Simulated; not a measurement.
# Sb3Ti2Ag, r2SCAN0: a self-consistent calculation at fixed positions

Program: an electronic-structure code (development build), plane waves with its own PAW datasets. The cell is a known structure type with other elements put in, at an estimated volume. It was generated, and needn't be a real material.

## Input

Lengths are in Å, energies in eV and positions fractional. Keys for the starting density, mixing and convergence are left out.

```yaml
crystal:
  lattice:
    - [3.956679, 0.0, 0.0]
    - [0.0, 3.956679, 0.0]
    - [0.0, 0.0, 8.716935]
  atoms:
    - { symbol: Sb, position: [0.0, 0.5, 0.3835] }
    - { symbol: Sb, position: [0.5, 0.0, 0.6165] }
    - { symbol: Ti, position: [0.0, 0.5, 0.7315] }
    - { symbol: Ti, position: [0.5, 0.0, 0.2685] }
    - { symbol: Sb, position: [0.5, 0.5, 0.0] }
    - { symbol: Ag, position: [0.0, 0.0, 0.0] }
kpoints:
  mp_grid: { grid: [3, 3, 1], shift: [0, 0, 0] }
magnetization:
  spin_polarized: false
scf:
  occupations: { method: fermi_dirac, width: 0.0993 }
hamiltonian:
  pseudopotentials: { kind: paw }
  xc: r2scan0
basis:
  ecutwfc: 500
```

## Result

The hybrid ran on the mesh above. Its free energy and density were then corrected to a 5×5×2 mesh, by adding the change that an r2SCAN run showed between the two meshes.

- Free energy: -32107.6185 eV per cell, -5351.2697 eV per atom (its zero depends on the PAW datasets)
- Valence electrons: 88
- k-points at the start of the run: 3
- Spin: not polarised

Electrons near each atom are the smooth valence density's integral over a sphere (radii in Å: Sb 1.40, Ti 1.40, Ag 1.40). The spheres may overlap, only waves up to 11 Å⁻¹ are summed, and the values aren't ionic charges.

| Atom | Electrons |
|---|---|
| Sb 1 | 13.11 |
| Sb 2 | 13.11 |
| Ti 3 | 10.52 |
| Ti 4 | 10.52 |
| Sb 5 | 13.20 |
| Ag 6 | 18.20 |

Long-wave Fourier components of the smooth valence density, as its integral over the cell times exp(-iG·r), in electrons:

| h k l | d, Å | Re | Im |
|---|---|---|---|
| 0 0 1 | 8.717 | 8.61 | 0.00 |
| 0 0 2 | 4.359 | 11.5 | 0.00 |
| 0 1 0 | 3.957 | 3.97 | 0.00 |
| 1 0 0 | 3.957 | 3.97 | 0.00 |
| 0 1 1 | 3.603 | 3.98 | -2.59 |
| 0 1 -1 | 3.603 | 3.98 | 2.59 |
| 1 0 1 | 3.603 | 3.98 | 2.59 |
| 1 0 -1 | 3.603 | 3.98 | -2.59 |
| 0 1 2 | 2.930 | 3.77 | -14.0 |
| 0 1 -2 | 2.930 | 3.77 | 14.0 |
| 1 0 2 | 2.930 | 3.77 | 14.0 |
| 1 0 -2 | 2.930 | 3.77 | -14.0 |
| 0 0 3 | 2.906 | 36.0 | 0.00 |
| 1 1 0 | 2.798 | -9.79 | 0.00 |

This state isn't known to be the ground state.
